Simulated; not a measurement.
# Si2SmAg2, PBE: a self-consistent calculation at fixed positions

Program: an electronic-structure code (development build), plane waves with its own PAW datasets. The cell is strained, with displaced atoms. It was generated, and needn't be a real material.

## Input

Lengths are in Å, energies in eV and positions fractional. Keys for the starting density, mixing and convergence are left out.

```yaml
crystal:
  lattice:
    - [-0.057681, 4.005155, -0.01508]
    - [4.213675, -0.057681, -0.041554]
    - [2.131272, 1.99307, -5.40293]
  atoms:
    - { symbol: Si, position: [0.409811, 0.389907, 0.229018] }
    - { symbol: Si, position: [0.637584, 0.616591, 0.728731] }
    - { symbol: Sm, position: [0.913668, 0.107208, 0.999053] }
    - { symbol: Ag, position: [0.696226, 0.205868, 0.528079] }
    - { symbol: Ag, position: [0.226457, 0.794651, 0.528998] }
kpoints:
  mp_grid: { grid: [5, 5, 4], shift: [0.5, 0.0, 0.0] }
magnetization:
  spin_polarized: true
scf:
  occupations: { method: fermi_dirac }
hamiltonian:
  pseudopotentials: { kind: paw }
  xc: pbe
basis:
  ecutwfc: 420
```

## Result

- Free energy: -24696.6452 eV per cell, -4939.3290 eV per atom (its zero depends on the PAW datasets)
- Energy extrapolated to zero smearing: -24696.5165 eV per cell
- Valence electrons: 62
- k-points at the start of the run: 51
- Spin: collinear
- Total spin moment of the cell: about 5.7 μB

Electrons near each atom are the smooth valence density's integral over a sphere (radii in Å: Si 1.40, Sm 1.40, Ag 1.40). The spheres may overlap, only waves up to 11 Å⁻¹ are summed, and the values aren't ionic charges. The spin moments are the program's own, from other spheres that don't overlap.

| Atom | Electrons | Spin moment, μB |
|---|---|---|
| Si 1 | 3.49 | -0.01 |
| Si 2 | 3.98 | -0.01 |
| Sm 3 | 13.87 | 5.40 |
| Ag 4 | 18.56 | -0.01 |
| Ag 5 | 18.60 | 0.00 |

Long-wave Fourier components of the smooth valence density, as the integral over the cell of the density times exp(-iG·r), in electrons:

| h k l | d, Å | Re | Im |
|---|---|---|---|
| 0 0 1 | 5.374 | -19.6 | 5.98 |
| 0 1 1 | 3.948 | -2.10 | -5.61 |
| 0 1 0 | 3.895 | 13.6 | -6.74 |
| 1 0 1 | 3.762 | 9.43 | 5.76 |
| 1 0 0 | 3.743 | 3.64 | 5.21 |
| 1 -1 0 | 2.944 | -18.8 | 1.73 |
| 1 1 1 | 2.862 | -12.5 | -2.52 |
| 0 1 2 | 2.756 | 13.7 | -6.97 |
| 0 1 -1 | 2.702 | 0.82 | -6.19 |
| 0 0 2 | 2.687 | 27.8 | -8.44 |
| 1 0 2 | 2.680 | 5.37 | 4.49 |
| 1 0 -1 | 2.659 | 9.37 | 4.53 |
| 1 -1 -1 | 2.591 | 22.6 | 15.9 |
| 1 -1 1 | 2.573 | 24.2 | 8.31 |

This state isn't known to be the ground state. An open f shell has many self-consistent states, and a run often ends in a higher one.
